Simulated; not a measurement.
# Cl10Li2Tm4, PBE: a self-consistent calculation at fixed positions

Program: an electronic-structure code (development build), plane waves with its own PAW datasets. The cell is strained, with displaced atoms. It was generated, and needn't be a real material.

## Input

Lengths are in Å, energies in eV and positions fractional. Keys for the starting density, mixing and convergence are left out.

```yaml
crystal:
  lattice:
    - [-0.002534, 6.566069, -0.063264]
    - [7.722237, -3.286011, 0.092777]
    - [0.640252, 0.068921, -7.408205]
  atoms:
    - { symbol: Cl, position: [0.276817, 0.439669, 0.686683] }
    - { symbol: Cl, position: [0.867307, 0.559924, 0.82377] }
    - { symbol: Cl, position: [0.672992, 0.536824, 0.270394] }
    - { symbol: Cl, position: [0.122687, 0.415196, 0.137316] }
    - { symbol: Cl, position: [0.451698, 0.788886, 0.989157] }
    - { symbol: Cl, position: [0.675706, 0.152022, 0.542568] }
    - { symbol: Cl, position: [0.505812, 0.193944, 0.106278] }
    - { symbol: Cl, position: [0.260457, 0.799271, 0.419812] }
    - { symbol: Cl, position: [0.046255, 0.027715, 0.756672] }
    - { symbol: Cl, position: [0.976454, 0.026453, 0.270857] }
    - { symbol: Li, position: [0.497431, 0.501486, 0.005589] }
    - { symbol: Li, position: [0.011419, 0.525523, 0.516498] }
    - { symbol: Tm, position: [0.682178, 0.816246, 0.53442] }
    - { symbol: Tm, position: [0.884622, 0.200759, 0.928979] }
    - { symbol: Tm, position: [0.357704, 0.203431, 0.447835] }
    - { symbol: Tm, position: [0.111985, 0.816568, 0.041703] }
kpoints:
  mp_grid: { grid: [3, 3, 3], shift: [0.5, 0.0, 0.5] }
magnetization:
  spin_polarized: false
scf:
  occupations: { method: fermi_dirac }
  lower_state_search: "off"
hamiltonian:
  pseudopotentials: { kind: paw }
  xc: pbe
basis:
  ecutwfc: 420
```

## Result

- Free energy: -62881.6534 eV per cell, -3930.1033 eV per atom (its zero depends on the PAW datasets)
- Energy extrapolated to zero smearing: -62880.9399 eV per cell
- Valence electrons: 168
- k-points at the start of the run: 14
- Spin: not polarised

Electrons near each atom are the smooth valence density's integral over a sphere (radii in Å: Cl 1.28, Li 1.40, Tm 1.40). The spheres may overlap, only waves up to 11 Å⁻¹ are summed, and the values aren't ionic charges.

| Atom | Electrons |
|---|---|
| Cl 1 | 6.24 |
| Cl 2 | 6.25 |
| Cl 3 | 6.25 |
| Cl 4 | 6.30 |
| Cl 5 | 6.33 |
| Cl 6 | 6.33 |
| Cl 7 | 6.27 |
| Cl 8 | 6.26 |
| Cl 9 | 6.33 |
| Cl 10 | 6.29 |
| Li 11 | 2.79 |
| Li 12 | 2.64 |
| Tm 13 | 20.82 |
| Tm 14 | 20.95 |
| Tm 15 | 20.96 |
| Tm 16 | 20.96 |

Long-wave Fourier components of the smooth valence density, as its integral over the cell times exp(-iG·r), in electrons:

| h k l | d, Å | Re | Im |
|---|---|---|---|
| 0 1 0 | 7.697 | 22.9 | -4.20 |
| 0 0 1 | 7.412 | 1.72 | -2.97 |
| 1 -1 0 | 6.044 | 8.87 | -1.69 |
| 1 0 0 | 6.034 | 10.9 | -0.73 |
| 0 1 1 | 5.561 | -3.13 | -0.03 |
| 0 1 -1 | 5.142 | -7.26 | 2.38 |
| 1 0 1 | 4.794 | 24.1 | 5.24 |
| 1 -1 -1 | 4.715 | -6.68 | 2.11 |
| 1 -1 1 | 4.654 | -50.9 | -2.09 |
| 1 0 -1 | 4.573 | 54.0 | -13.1 |
| 1 -2 0 | 4.048 | -0.54 | -0.53 |
| 1 1 0 | 4.039 | 2.97 | 4.88 |
| 0 2 0 | 3.849 | -40.4 | 1.94 |
| 0 0 2 | 3.706 | 52.2 | 4.00 |

This state isn't known to be the ground state.
